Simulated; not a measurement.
# F6AuO5BaIr, r2SCAN: a self-consistent calculation at fixed positions

Program: an electronic-structure code (development build), plane waves with its own PAW datasets. The cell is a stack of two films. It was generated, and needn't be a real material.

## Input

Lengths are in Å, energies in eV and positions fractional. Keys for the starting density, mixing and convergence are left out.

```yaml
crystal:
  lattice:
    - [4.450093, -0.082065, -0.017554]
    - [0.055363, -4.454323, -0.148412]
    - [-0.038232, 0.320872, 9.976101]
  atoms:
    - { symbol: F, position: [0.985141, 0.814708, 0.474663] }
    - { symbol: F, position: [0.356051, 0.385101, 0.541067] }
    - { symbol: Au, position: [0.684964, 0.595703, 0.507235] }
    - { symbol: F, position: [0.049339, 0.656871, 0.105822] }
    - { symbol: F, position: [0.519766, 0.760665, 0.315349] }
    - { symbol: O, position: [0.227921, 0.115702, 0.251227] }
    - { symbol: O, position: [0.346302, 0.259837, 0.173854] }
    - { symbol: F, position: [0.805571, 0.32413, 0.366097] }
    - { symbol: F, position: [0.762314, 0.073477, 0.057353] }
    - { symbol: Ba, position: [0.979941, 0.005531, 0.710046] }
    - { symbol: Ir, position: [0.495607, 0.492693, 0.882471] }
    - { symbol: O, position: [0.492616, 0.009635, 0.886507] }
    - { symbol: O, position: [0.497025, 0.502673, 0.716272] }
    - { symbol: O, position: [0.007045, 0.496552, 0.882917] }
kpoints:
  mp_grid: { grid: [4, 4, 2], shift: [0.0, 0.5, 0.0] }
magnetization:
  spin_polarized: false
scf:
  occupations: { method: fermi_dirac, width: 0.0143 }
  lower_state_search: "off"
hamiltonian:
  pseudopotentials: { kind: paw }
  xc: r2scan
basis:
  ecutwfc: 500
```

## Result

- Free energy: -38752.0346 eV per cell, -2768.0025 eV per atom (its zero depends on the PAW datasets)
- Energy extrapolated to zero smearing: -38752.0275 eV per cell
- Valence electrons: 118
- k-points at the start of the run: 16
- Spin: not polarised

Electrons near each atom are the smooth valence density's integral over a sphere (radii in Å: F 0.96, Au 1.40, O 0.95, Ba 1.40, Ir 1.40). The spheres may overlap, only waves up to 11 Å⁻¹ are summed, and the values aren't ionic charges.

| Atom | Electrons |
|---|---|
| F 1 | 6.92 |
| F 2 | 6.84 |
| Au 3 | 19.00 |
| F 4 | 6.46 |
| F 5 | 6.57 |
| O 6 | 5.86 |
| O 7 | 5.88 |
| F 8 | 6.71 |
| F 9 | 6.48 |
| Ba 10 | 7.39 |
| Ir 11 | 16.20 |
| O 12 | 5.47 |
| O 13 | 5.87 |
| O 14 | 5.48 |

Long-wave Fourier components of the smooth valence density, as its integral over the cell times exp(-iG·r), in electrons:

| h k l | d, Å | Re | Im |
|---|---|---|---|
| 0 0 1 | 9.960 | -7.00 | 5.07 |
| 0 0 2 | 4.980 | 12.3 | 12.9 |
| 1 0 0 | 4.449 | -15.3 | 11.1 |
| 0 1 0 | 4.446 | -23.4 | 3.80 |
| 0 1 -1 | 4.162 | 9.94 | 1.87 |
| 1 0 -1 | 4.072 | 0.43 | -3.10 |
| 1 0 1 | 4.052 | -2.61 | -19.4 |
| 0 1 1 | 3.964 | 7.27 | -21.4 |
| 0 1 -2 | 3.429 | -10.5 | 19.4 |
| 1 0 -2 | 3.328 | 10.1 | 28.9 |
| 0 0 3 | 3.320 | -21.7 | 5.90 |
| 1 0 2 | 3.307 | -3.62 | 4.29 |
| 0 1 2 | 3.214 | -12.8 | 1.01 |
| 1 1 0 | 3.194 | 6.85 | 0.00 |

This state isn't known to be the ground state.
